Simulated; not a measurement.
# Th2Se2, PBE: a self-consistent calculation at fixed positions

Program: an electronic-structure code (development build), plane waves with its own PAW datasets. The cell is strained, with displaced atoms. It was generated, and needn't be a real material.

## Input

Lengths are in Å, energies in eV and positions fractional. Keys for the starting density, mixing and convergence are left out.

```yaml
crystal:
  lattice:
    - [-2.90282, 5.817045, 2.837461]
    - [2.902192, -0.010226, 2.857284]
    - [2.887107, 2.898236, 0.004859]
  atoms:
    - { symbol: Th, position: [0.001612, 0.008544, 0.988171] }
    - { symbol: Th, position: [0.516083, 0.524027, 0.976658] }
    - { symbol: Se, position: [0.26119, 0.739917, 0.47618] }
    - { symbol: Se, position: [0.745504, 0.250091, 0.508242] }
kpoints:
  mp_grid: { grid: [3, 5, 5], shift: [0.0, 0.0, 0.0] }
magnetization:
  spin_polarized: false
scf:
  occupations: { method: fermi_dirac }
  lower_state_search: "off"
hamiltonian:
  pseudopotentials: { kind: paw }
  xc: pbe
basis:
  ecutwfc: 420
```

## Result

- Free energy: -37411.1459 eV per cell, -9352.7865 eV per atom (its zero depends on the PAW datasets)
- Energy extrapolated to zero smearing: -37411.0876 eV per cell
- Valence electrons: 56
- k-points at the start of the run: 38
- Spin: not polarised

Electrons near each atom are the smooth valence density's integral over a sphere (radii in Å: Th 1.40, Se 1.40). The spheres may overlap, only waves up to 11 Å⁻¹ are summed, and the values aren't ionic charges.

| Atom | Electrons |
|---|---|
| Th 1 | 8.64 |
| Th 2 | 8.71 |
| Se 3 | 15.38 |
| Se 4 | 15.48 |

Long-wave Fourier components of the smooth valence density, as the integral over the cell of the density times exp(-iG·r), in electrons:

| h k l | d, Å | Re | Im |
|---|---|---|---|
| 1 0 0 | 6.655 | -1.40 | 0.89 |
| 1 0 1 | 3.492 | -1.26 | 0.06 |
| 0 1 1 | 3.487 | 3.13 | 0.38 |
| 0 1 0 | 3.456 | -0.74 | 0.48 |
| 1 -1 0 | 3.343 | -13.8 | 1.68 |
| 2 0 0 | 3.327 | -13.9 | -0.07 |
| 1 1 1 | 3.327 | -13.8 | -1.83 |
| 0 0 1 | 3.320 | -13.8 | -0.09 |
| 2 0 1 | 2.906 | 28.5 | 0.14 |
| 1 -1 -1 | 2.895 | 27.9 | -2.57 |
| 1 1 0 | 2.850 | 27.7 | -0.85 |
| 2 -1 0 | 2.669 | 2.62 | 0.06 |
| 2 1 1 | 2.639 | -0.64 | 0.58 |
| 1 0 -1 | 2.629 | 3.06 | 0.26 |

This state isn't known to be the ground state.
